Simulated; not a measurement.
# MgI2, PBE: a self-consistent calculation at fixed positions

Program: an electronic-structure code (development build), plane waves with its own PAW datasets. The cell matches entry 2013551 of the Crystallography Open Database, at 1.002 times its volume per atom.

## Input

Lengths are in Å, energies in eV and positions fractional. Keys for the starting density, mixing and convergence are left out.

```yaml
crystal:
  lattice:
    - [4.155937, 0.0, 0.0]
    - [-2.077969, 3.599147, 0.0]
    - [0.0, 0.0, 6.865696]
  atoms:
    - { symbol: Mg, position: [0.0, 0.0, 0.0] }
    - { symbol: I, position: [0.3333, 0.6667, 0.75763] }
    - { symbol: I, position: [0.6667, 0.3333, 0.24237] }
kpoints:
  mp_grid: { grid: [5, 5, 3], shift: [0.0, 0.0, 0.5] }
magnetization:
  spin_polarized: false
scf:
  occupations: { method: fermi_dirac }
  lower_state_search: "off"
hamiltonian:
  pseudopotentials: { kind: paw }
  xc: pbe
basis:
  ecutwfc: 420
```

## Result

- Free energy: -16952.7764 eV per cell, -5650.9255 eV per atom (its zero depends on the PAW datasets)
- Energy extrapolated to zero smearing: -16952.7764 eV per cell
- Valence electrons: 44
- k-points at the start of the run: 24
- Spin: not polarised

Electrons near each atom are the smooth valence density's integral over a sphere (radii in Å: Mg 1.40, I 1.40). The spheres may overlap, only waves up to 11 Å⁻¹ are summed, and the values aren't ionic charges.

| Atom | Electrons |
|---|---|
| Mg 1 | 8.81 |
| I 2 | 15.14 |
| I 3 | 15.14 |

Long-wave Fourier components of the smooth valence density, as its integral over the cell times exp(-iG·r), in electrons:

| h k l | d, Å | Re | Im |
|---|---|---|---|
| 0 0 1 | 6.866 | 10.5 | 0.00 |
| 1 -1 0 | 3.599 | -4.11 | 0.00 |
| 0 1 0 | 3.599 | -4.10 | 0.00 |
| 1 0 0 | 3.599 | -4.10 | 0.00 |
| 0 0 2 | 3.433 | -15.0 | 0.00 |
| 1 -1 1 | 3.188 | -11.8 | 0.00 |
| 1 -1 -1 | 3.188 | 25.1 | 0.00 |
| 1 0 1 | 3.188 | 25.1 | 0.00 |
| 1 0 -1 | 3.188 | -11.8 | 0.00 |
| 0 1 1 | 3.188 | -11.8 | 0.00 |
| 0 1 -1 | 3.188 | 25.1 | 0.00 |
| 1 -1 2 | 2.484 | 13.4 | 0.00 |
| 1 -1 -2 | 2.484 | 16.3 | 0.00 |
| 0 1 2 | 2.484 | 13.3 | 0.00 |

This state isn't known to be the ground state.
